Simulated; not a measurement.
# Mn2O8V4, a composed functional: a self-consistent calculation at fixed positions

Program: an electronic-structure code (development build), plane waves with its own PAW datasets. The cell is a known structure type with other elements put in, at an estimated volume. It was generated, and needn't be a real material.

## Input

Lengths are in Å, energies in eV and positions fractional. Keys for the starting density, mixing and convergence are left out.

```yaml
crystal:
  lattice:
    - [-2.90480392, 2.90480392, 4.10023047]
    - [2.90480392, -2.90480392, 4.10023047]
    - [2.90480392, 2.90480392, -4.10023047]
  atoms:
    - { symbol: Mn, position: [0.875, 0.125, 0.75] }
    - { symbol: Mn, position: [0.125, 0.875, 0.25] }
    - { symbol: O, position: [0.2598, 0.7415, 0.5183] }
    - { symbol: O, position: [0.7415, 0.7232, 0.4817] }
    - { symbol: O, position: [0.7232, 0.7415, 0.9817] }
    - { symbol: O, position: [0.7415, 0.2598, 0.0183] }
    - { symbol: O, position: [0.7402, 0.2585, 0.4817] }
    - { symbol: O, position: [0.2585, 0.7402, 0.9817] }
    - { symbol: O, position: [0.2768, 0.2585, 0.0183] }
    - { symbol: O, position: [0.2585, 0.2768, 0.5183] }
    - { symbol: V, position: [0.5, 0.5, 0.0] }
    - { symbol: V, position: [0.5, 0.0, 0.0] }
    - { symbol: V, position: [0.0, 0.5, 0.5] }
    - { symbol: V, position: [0.5, 0.5, 0.5] }
kpoints:
  mp_grid: { grid: [4, 4, 5], shift: [0.5, 0.5, 0.5] }
magnetization:
  spin_polarized: false
scf:
  occupations: { method: fermi_dirac }
  lower_state_search: "off"
hamiltonian:
  pseudopotentials: { kind: paw }
  xc: { exchange: { b88: 0.47, rpbe: 0.53 }, correlation: lda }
basis:
  ecutwfc: 420
```

## Result

- Free energy: -24247.3984 eV per cell, -1731.9570 eV per atom (its zero depends on the PAW datasets)
- Energy extrapolated to zero smearing: -24247.1194 eV per cell
- Valence electrons: 130
- k-points at the start of the run: 26
- Spin: not polarised

Electrons near each atom are the smooth valence density's integral over a sphere (radii in Å: Mn 1.40, O 0.95, V 1.40). The spheres may overlap, only waves up to 11 Å⁻¹ are summed, and the values aren't ionic charges.

| Atom | Electrons |
|---|---|
| Mn 1 | 15.24 |
| Mn 2 | 15.24 |
| O 3 | 5.85 |
| O 4 | 5.85 |
| O 5 | 5.85 |
| O 6 | 5.85 |
| O 7 | 5.85 |
| O 8 | 5.85 |
| O 9 | 5.85 |
| O 10 | 5.85 |
| V 11 | 13.18 |
| V 12 | 13.18 |
| V 13 | 13.18 |
| V 14 | 13.18 |

Long-wave Fourier components of the smooth valence density, as its integral over the cell times exp(-iG·r), in electrons:

| h k l | d, Å | Re | Im |
|---|---|---|---|
| 0 1 0 | 4.740 | -6.84 | 0.00 |
| 0 1 -1 | 4.740 | 6.84 | 0.00 |
| 1 0 0 | 4.740 | -6.84 | 0.00 |
| 1 0 -1 | 4.740 | -6.84 | 0.00 |
| 1 -1 1 | 2.905 | -20.9 | 0.00 |
| 1 -1 -1 | 2.905 | 20.9 | 0.00 |
| 0 2 -1 | 2.902 | -20.8 | 0.00 |
| 1 1 0 | 2.902 | 20.8 | 0.00 |
| 1 1 -2 | 2.902 | -20.8 | 0.00 |
| 2 0 -1 | 2.902 | 20.8 | 0.00 |
| 0 1 1 | 2.477 | 26.4 | 0.00 |
| 0 1 -2 | 2.477 | -26.4 | 0.00 |
| 1 0 1 | 2.477 | -26.4 | 0.00 |
| 1 0 -2 | 2.477 | -26.4 | 0.00 |

This state isn't known to be the ground state.
